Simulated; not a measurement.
# O10Ti2V2, LDA: a self-consistent calculation at fixed positions

Program: an electronic-structure code (development build), plane waves with its own PAW datasets. The cell is a known structure type with other elements put in, at an estimated volume. It was generated, and needn't be a real material.

## Input

Lengths are in Å, energies in eV and positions fractional. Keys for the starting density, mixing and convergence are left out.

```yaml
crystal:
  lattice:
    - [6.57342077, 0.0, 0.0]
    - [0.0, 6.57342077, 0.0]
    - [0.0, 0.0, 4.24241233]
  atoms:
    - { symbol: O, position: [0.25, 0.25, 0.2327] }
    - { symbol: O, position: [0.75, 0.75, 0.7673] }
    - { symbol: O, position: [0.7034, 0.4623, 0.2597] }
    - { symbol: O, position: [0.0377, 0.7034, 0.2597] }
    - { symbol: O, position: [0.7966, 0.0377, 0.2597] }
    - { symbol: O, position: [0.4623, 0.7966, 0.2597] }
    - { symbol: O, position: [0.2966, 0.5377, 0.7403] }
    - { symbol: O, position: [0.9623, 0.2966, 0.7403] }
    - { symbol: O, position: [0.2034, 0.9623, 0.7403] }
    - { symbol: O, position: [0.5377, 0.2034, 0.7403] }
    - { symbol: Ti, position: [0.25, 0.75, 0.5], spin: 1.0 }
    - { symbol: Ti, position: [0.75, 0.25, 0.5], spin: -1.0 }
    - { symbol: V, position: [0.25, 0.25, 0.8395], spin: 2.0 }
    - { symbol: V, position: [0.75, 0.75, 0.1605], spin: -2.0 }
kpoints:
  mp_grid: { grid: [3, 3, 4], shift: [0.5, 0.5, 0.0] }
magnetization:
  spin_polarized: true
scf:
  occupations: { method: fermi_dirac, width: 0.0181 }
hamiltonian:
  pseudopotentials: { kind: paw }
  xc: lda
basis:
  ecutwfc: 420
```

## Result

- Free energy: -16177.7877 eV per cell, -1155.5563 eV per atom (its zero depends on the PAW datasets)
- Energy extrapolated to zero smearing: -16177.7848 eV per cell
- Valence electrons: 110
- k-points at the start of the run: 15
- Spin: collinear
- Total spin moment of the cell: about -2.0 μB

Electrons near each atom are the smooth valence density's integral over a sphere (radii in Å: O 0.95, Ti 1.40, V 1.40). The spheres may overlap, only waves up to 11 Å⁻¹ are summed, and the values aren't ionic charges. The spin moments are the program's own, from other spheres that don't overlap.

| Atom | Electrons | Spin moment, μB |
|---|---|---|
| O 1 | 5.56 | -0.08 |
| O 2 | 5.56 | -0.08 |
| O 3 | 5.63 | -0.22 |
| O 4 | 5.63 | -0.22 |
| O 5 | 5.63 | -0.22 |
| O 6 | 5.63 | -0.22 |
| O 7 | 5.63 | -0.22 |
| O 8 | 5.63 | -0.22 |
| O 9 | 5.63 | -0.22 |
| O 10 | 5.63 | -0.22 |
| Ti 11 | 13.14 | 0.03 |
| Ti 12 | 13.14 | 0.03 |
| V 13 | 13.38 | 0.07 |
| V 14 | 13.38 | 0.07 |

Long-wave Fourier components of the smooth valence density, as its integral over the cell times exp(-iG·r), in electrons:

| h k l | d, Å | Re | Im |
|---|---|---|---|
| 1 1 0 | 4.648 | -2.90 | 0.00 |
| 1 -1 0 | 4.648 | 2.90 | 0.00 |
| 0 0 1 | 4.242 | -8.59 | 0.00 |
| 0 1 1 | 3.564 | 19.7 | 0.00 |
| 0 1 -1 | 3.564 | -19.7 | 0.00 |
| 1 0 1 | 3.564 | 19.7 | 0.00 |
| 1 0 -1 | 3.564 | -19.7 | 0.00 |
| 0 2 0 | 3.287 | -40.7 | 0.00 |
| 2 0 0 | 3.287 | -40.7 | 0.00 |
| 1 1 1 | 3.134 | -25.3 | 0.00 |
| 1 1 -1 | 3.134 | -25.3 | 0.00 |
| 1 -1 1 | 3.134 | 25.3 | 0.00 |
| 1 -1 -1 | 3.134 | 25.3 | 0.00 |
| 0 2 1 | 2.598 | 4.01 | 0.00 |

This state isn't known to be the ground state.
